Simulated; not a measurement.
# Yb2Cl2O4H4, PBE: a self-consistent calculation at fixed positions

Program: an electronic-structure code (development build), plane waves with its own PAW datasets. The cell is strained, with displaced atoms. It was generated, and needn't be a real material.

## Input

Lengths are in Å, energies in eV and positions fractional. Keys for the starting density, mixing and convergence are left out.

```yaml
crystal:
  lattice:
    - [6.148062, 0.061804, -0.075431]
    - [0.0353, 3.563882, -0.016954]
    - [-1.806277, -0.047708, 6.414734]
  atoms:
    - { symbol: Yb, position: [0.276978, 0.248789, 0.103118] }
    - { symbol: Yb, position: [0.719201, 0.752442, 0.891459] }
    - { symbol: Cl, position: [0.227214, 0.756824, 0.420306] }
    - { symbol: Cl, position: [0.76923, 0.248271, 0.573093] }
    - { symbol: O, position: [0.103816, 0.745673, 0.905999] }
    - { symbol: O, position: [0.898174, 0.248315, 0.092636] }
    - { symbol: H, position: [0.125434, 0.752943, 0.767383] }
    - { symbol: H, position: [0.869441, 0.253827, 0.23351] }
    - { symbol: O, position: [0.543044, 0.755958, 0.156121] }
    - { symbol: O, position: [0.461586, 0.255521, 0.843938] }
    - { symbol: H, position: [0.64536, 0.750167, 0.301948] }
    - { symbol: H, position: [0.357057, 0.247046, 0.700723] }
kpoints:
  mp_grid: { grid: [3, 5, 3], shift: [0.0, 0.5, 0.0] }
magnetization:
  spin_polarized: false
scf:
  occupations: { method: fermi_dirac }
  lower_state_search: "off"
hamiltonian:
  pseudopotentials: { kind: paw }
  xc: pbe
basis:
  ecutwfc: 420
```

## Result

- Free energy: -32093.7848 eV per cell, -2674.4821 eV per atom (its zero depends on the PAW datasets)
- Energy extrapolated to zero smearing: -32093.4879 eV per cell
- Valence electrons: 90
- k-points at the start of the run: 23
- Spin: not polarised

Electrons near each atom are the smooth valence density's integral over a sphere (radii in Å: Yb 1.40, Cl 1.28, O 0.95, H 0.66). The spheres may overlap, only waves up to 11 Å⁻¹ are summed, and the values aren't ionic charges.

| Atom | Electrons |
|---|---|
| Yb 1 | 22.01 |
| Yb 2 | 22.01 |
| Cl 3 | 6.22 |
| Cl 4 | 6.23 |
| O 5 | 5.90 |
| O 6 | 5.86 |
| H 7 | 1.04 |
| H 8 | 0.96 |
| O 9 | 5.85 |
| O 10 | 5.86 |
| H 11 | 0.98 |
| H 12 | 1.00 |

Long-wave Fourier components of the smooth valence density, as its integral over the cell times exp(-iG·r), in electrons:

| h k l | d, Å | Re | Im |
|---|---|---|---|
| 0 0 1 | 6.392 | 38.6 | 0.39 |
| 1 0 0 | 5.897 | -7.85 | 0.06 |
| 1 0 -1 | 5.114 | 16.4 | -0.07 |
| 1 0 1 | 3.828 | -24.0 | -0.95 |
| 0 1 0 | 3.563 | 0.58 | 0.00 |
| 1 0 -2 | 3.216 | 24.2 | -0.51 |
| 0 0 2 | 3.196 | 10.7 | 0.52 |
| 0 1 -1 | 3.124 | 14.6 | 0.03 |
| 0 1 1 | 3.100 | -14.5 | -0.63 |
| 1 1 0 | 3.072 | -22.3 | -0.10 |
| 1 -1 0 | 3.027 | 21.9 | 0.46 |
| 2 0 -1 | 3.022 | -19.0 | -0.44 |
| 1 1 -1 | 2.954 | -18.9 | 0.20 |
| 2 0 0 | 2.948 | -26.8 | -1.13 |

This state isn't known to be the ground state.
